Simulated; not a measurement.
# W2Hg2O8, a composed functional: a self-consistent calculation at fixed positions

Program: an electronic-structure code (development build), plane waves with its own PAW datasets. The cell is a known structure type with other elements put in, then strained and with its atoms displaced. It was generated, and needn't be a real material.

## Input

Lengths are in Å, energies in eV and positions fractional. Keys for the starting density, mixing and convergence are left out.

```yaml
crystal:
  lattice:
    - [5.054553, 0.049493, 0.033916]
    - [0.833793, 6.046541, -0.02478]
    - [-0.184946, -0.147771, 5.171188]
  atoms:
    - { symbol: W, position: [0.017484, 0.168458, 0.245027] }
    - { symbol: W, position: [0.983373, 0.818628, 0.748984] }
    - { symbol: Hg, position: [0.49835, 0.658188, 0.247915] }
    - { symbol: Hg, position: [0.506548, 0.348765, 0.763397] }
    - { symbol: O, position: [0.258019, 0.349385, 0.428522] }
    - { symbol: O, position: [0.732893, 0.647227, 0.572518] }
    - { symbol: O, position: [0.219591, 0.894805, 0.436465] }
    - { symbol: O, position: [0.781175, 0.11758, 0.573716] }
    - { symbol: O, position: [0.738565, 0.378327, 0.094735] }
    - { symbol: O, position: [0.27708, 0.624695, 0.902848] }
    - { symbol: O, position: [0.775504, 0.904859, 0.048178] }
    - { symbol: O, position: [0.224162, 0.091293, 0.948916] }
kpoints:
  mp_grid: { grid: [4, 3, 4], shift: [0.0, 0.0, 0.0] }
magnetization:
  spin_polarized: false
scf:
  occupations: { method: fermi_dirac }
  lower_state_search: "off"
hamiltonian:
  pseudopotentials: { kind: paw }
  xc:
    exchange: { pbe: { weight: 1.0, kappa: 0.663, mu: 0.1605 } }
    correlation: pbe
basis:
  ecutwfc: 420
```

## Result

- Free energy: -52507.6815 eV per cell, -4375.6401 eV per atom (its zero depends on the PAW datasets)
- Energy extrapolated to zero smearing: -52507.6797 eV per cell
- Valence electrons: 116
- k-points at the start of the run: 26
- Spin: not polarised

Electrons near each atom are the smooth valence density's integral over a sphere (radii in Å: W 1.40, Hg 1.40, O 0.95). The spheres may overlap, only waves up to 11 Å⁻¹ are summed, and the values aren't ionic charges.

| Atom | Electrons |
|---|---|
| W 1 | 12.73 |
| W 2 | 12.65 |
| Hg 3 | 18.87 |
| Hg 4 | 18.91 |
| O 5 | 5.61 |
| O 6 | 5.66 |
| O 7 | 5.67 |
| O 8 | 5.65 |
| O 9 | 5.74 |
| O 10 | 5.75 |
| O 11 | 5.62 |
| O 12 | 5.63 |

Long-wave Fourier components of the smooth valence density, as its integral over the cell times exp(-iG·r), in electrons:

| h k l | d, Å | Re | Im |
|---|---|---|---|
| 0 1 0 | 6.035 | -6.00 | 0.59 |
| 0 0 1 | 5.171 | 1.48 | 0.45 |
| 1 0 0 | 4.999 | -10.4 | 0.48 |
| 1 1 0 | 4.158 | 28.5 | -1.59 |
| 0 1 -1 | 3.993 | -5.59 | 0.24 |
| 0 1 1 | 3.864 | 5.02 | -1.69 |
| 1 0 -1 | 3.638 | 0.79 | 0.56 |
| 1 -1 0 | 3.601 | 28.8 | -0.15 |
| 1 0 1 | 3.552 | -4.02 | 0.05 |
| 1 1 -1 | 3.311 | 39.7 | -0.22 |
| 1 1 1 | 3.175 | -32.5 | 1.49 |
| 0 2 0 | 3.017 | -14.9 | -0.36 |
| 1 -1 1 | 2.959 | 28.3 | -0.73 |
| 1 -1 -1 | 2.952 | -29.9 | 0.10 |

This state isn't known to be the ground state.
